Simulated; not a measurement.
# AlBe, a composed functional: a self-consistent calculation at fixed positions

Program: an electronic-structure code (development build), plane waves with its own PAW datasets. The cell is a known structure type with other elements put in, then strained and with its atoms displaced. It was generated, and needn't be a real material.

## Input

Lengths are in Å, energies in eV and positions fractional. Keys for the starting density, mixing and convergence are left out.

```yaml
crystal:
  lattice:
    - [-0.016573, 2.480541, 2.47461]
    - [2.449541, 0.025421, 2.432616]
    - [2.471731, 2.460737, 0.003231]
  atoms:
    - { symbol: Al, position: [0.098544, 0.969826, 0.953869] }
    - { symbol: Be, position: [0.243829, 0.272977, 0.207898] }
kpoints:
  mp_grid: { grid: [6, 6, 6], shift: [0.0, 0.5, 0.5] }
magnetization:
  spin_polarized: false
scf:
  occupations: { method: fermi_dirac }
  lower_state_search: "off"
hamiltonian:
  pseudopotentials: { kind: paw }
  xc: { exchange: r2scan, correlation: pbesol }
basis:
  ecutwfc: 500
```

## Result

- Free energy: -632.8063 eV per cell, -316.4032 eV per atom (its zero depends on the PAW datasets)
- Energy extrapolated to zero smearing: -632.7873 eV per cell
- Valence electrons: 5
- k-points at the start of the run: 108
- Spin: not polarised

Electrons near each atom are the smooth valence density's integral over a sphere (radii in Å: Al 1.40, Be 1.31). The spheres may overlap, only waves up to 11 Å⁻¹ are summed, and the values aren't ionic charges.

| Atom | Electrons |
|---|---|
| Al 1 | 2.38 |
| Be 2 | 2.28 |

Long-wave Fourier components of the smooth valence density, as its integral over the cell times exp(-iG·r), in electrons:

| h k l | d, Å | Re | Im |
|---|---|---|---|
| 1 0 0 | 2.870 | 0.37 | -0.85 |
| 1 1 1 | 2.845 | 0.24 | 0.45 |
| 0 0 1 | 2.839 | 0.47 | -0.41 |
| 0 1 0 | 2.805 | 0.20 | -0.41 |
| 0 1 1 | 2.469 | -0.20 | 0.03 |
| 1 0 1 | 2.458 | -0.17 | -0.15 |
| 1 1 0 | 2.451 | -0.19 | -0.01 |
| 1 0 -1 | 1.753 | -0.06 | 0.08 |
| 2 1 1 | 1.752 | -0.11 | 0.08 |
| 1 1 2 | 1.744 | -0.24 | -0.05 |
| 1 -1 0 | 1.740 | -0.10 | 0.09 |
| 1 2 1 | 1.726 | -0.30 | -0.02 |
| 0 1 -1 | 1.720 | -0.24 | 0.04 |
| 1 -1 -1 | 1.495 | -0.09 | 0.04 |

This state isn't known to be the ground state.
